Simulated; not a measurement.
# Ba2ClF15B4, a composed functional: a self-consistent calculation at fixed positions

Program: an electronic-structure code (development build), plane waves with its own PAW datasets. The cell is a crystal's, with a point defect. It was generated, and needn't be a real material.

## Input

Lengths are in Å, energies in eV and positions fractional. Keys for the starting density, mixing and convergence are left out.

```yaml
crystal:
  lattice:
    - [-0.035147, 5.284329, -0.02947]
    - [6.508374, -2.686025, -0.001229]
    - [3.701187, 0.02711, -9.222251]
  atoms:
    - { symbol: Ba, position: [0.973297, 0.972013, 0.00033] }
    - { symbol: Ba, position: [0.001571, 0.995727, 0.497301] }
    - { symbol: Cl, position: [0.609092, 0.190837, 0.042465] }
    - { symbol: F, position: [0.595455, 0.209971, 0.535778] }
    - { symbol: F, position: [0.368323, 0.786254, 0.467656] }
    - { symbol: F, position: [0.393577, 0.78224, 0.974267] }
    - { symbol: F, position: [0.796816, 0.559073, 0.067583] }
    - { symbol: F, position: [0.813108, 0.549066, 0.575929] }
    - { symbol: F, position: [0.187206, 0.448975, 0.43181] }
    - { symbol: F, position: [0.224116, 0.460953, 0.91588] }
    - { symbol: F, position: [0.412536, 0.230009, 0.229056] }
    - { symbol: F, position: [0.387085, 0.232007, 0.725009] }
    - { symbol: F, position: [0.161139, 0.774025, 0.280521] }
    - { symbol: F, position: [0.165624, 0.78878, 0.767651] }
    - { symbol: F, position: [0.621711, 0.765856, 0.256829] }
    - { symbol: F, position: [0.657787, 0.772722, 0.765973] }
    - { symbol: F, position: [0.852102, 0.239246, 0.240722] }
    - { symbol: F, position: [0.816455, 0.227942, 0.721094] }
    - { symbol: B, position: [0.647273, 0.315909, 0.141023] }
    - { symbol: B, position: [0.64556, 0.300155, 0.656974] }
    - { symbol: B, position: [0.356376, 0.734938, 0.336387] }
    - { symbol: B, position: [0.355331, 0.697213, 0.857936] }
kpoints:
  mp_grid: { grid: [4, 3, 2], shift: [0.0, 0.0, 0.5] }
magnetization:
  spin_polarized: false
scf:
  occupations: { method: fermi_dirac }
  lower_state_search: "off"
hamiltonian:
  pseudopotentials: { kind: paw }
  xc: { exchange: slater, correlation: lyp }
basis:
  ecutwfc: 420
```

## Result

- Free energy: -24833.4818 eV per cell, -1128.7946 eV per atom (its zero depends on the PAW datasets)
- Energy extrapolated to zero smearing: -24833.4818 eV per cell
- Valence electrons: 144
- k-points at the start of the run: 12
- Spin: not polarised

Electrons near each atom are the smooth valence density's integral over a sphere (radii in Å: Ba 1.40, Cl 1.28, F 0.96, B 1.15). The spheres may overlap, only waves up to 11 Å⁻¹ are summed, and the values aren't ionic charges.

| Atom | Electrons |
|---|---|
| Ba 1 | 7.26 |
| Ba 2 | 7.21 |
| Cl 3 | 6.71 |
| F 4 | 6.72 |
| F 5 | 6.73 |
| F 6 | 6.74 |
| F 7 | 6.75 |
| F 8 | 6.71 |
| F 9 | 6.64 |
| F 10 | 6.75 |
| F 11 | 6.86 |
| F 12 | 6.81 |
| F 13 | 6.88 |
| F 14 | 6.69 |
| F 15 | 6.70 |
| F 16 | 6.65 |
| F 17 | 6.69 |
| F 18 | 6.88 |
| B 19 | 5.74 |
| B 20 | 6.16 |
| B 21 | 5.35 |
| B 22 | 4.49 |

Long-wave Fourier components of the smooth valence density, as its integral over the cell times exp(-iG·r), in electrons:

| h k l | d, Å | Re | Im |
|---|---|---|---|
| 0 0 1 | 9.213 | -1.44 | 0.20 |
| 0 1 1 | 6.216 | 0.30 | 3.56 |
| 0 1 0 | 6.017 | -0.12 | 2.94 |
| 1 -1 0 | 4.868 | -16.9 | -3.11 |
| 1 0 0 | 4.809 | -8.75 | 1.56 |
| 0 0 2 | 4.606 | -2.19 | -1.53 |
| 1 -1 -1 | 4.579 | 2.56 | 0.49 |
| 0 1 2 | 4.579 | -24.9 | 2.92 |
| 1 0 1 | 4.574 | -2.62 | 1.99 |
| 0 1 -1 | 4.347 | -0.64 | 4.19 |
| 1 -1 1 | 4.073 | 5.55 | 4.53 |
| 1 0 -1 | 4.008 | -1.49 | 1.58 |
| 1 0 2 | 3.629 | 34.1 | -0.60 |
| 1 -1 -2 | 3.610 | 26.1 | 2.56 |

This state isn't known to be the ground state.
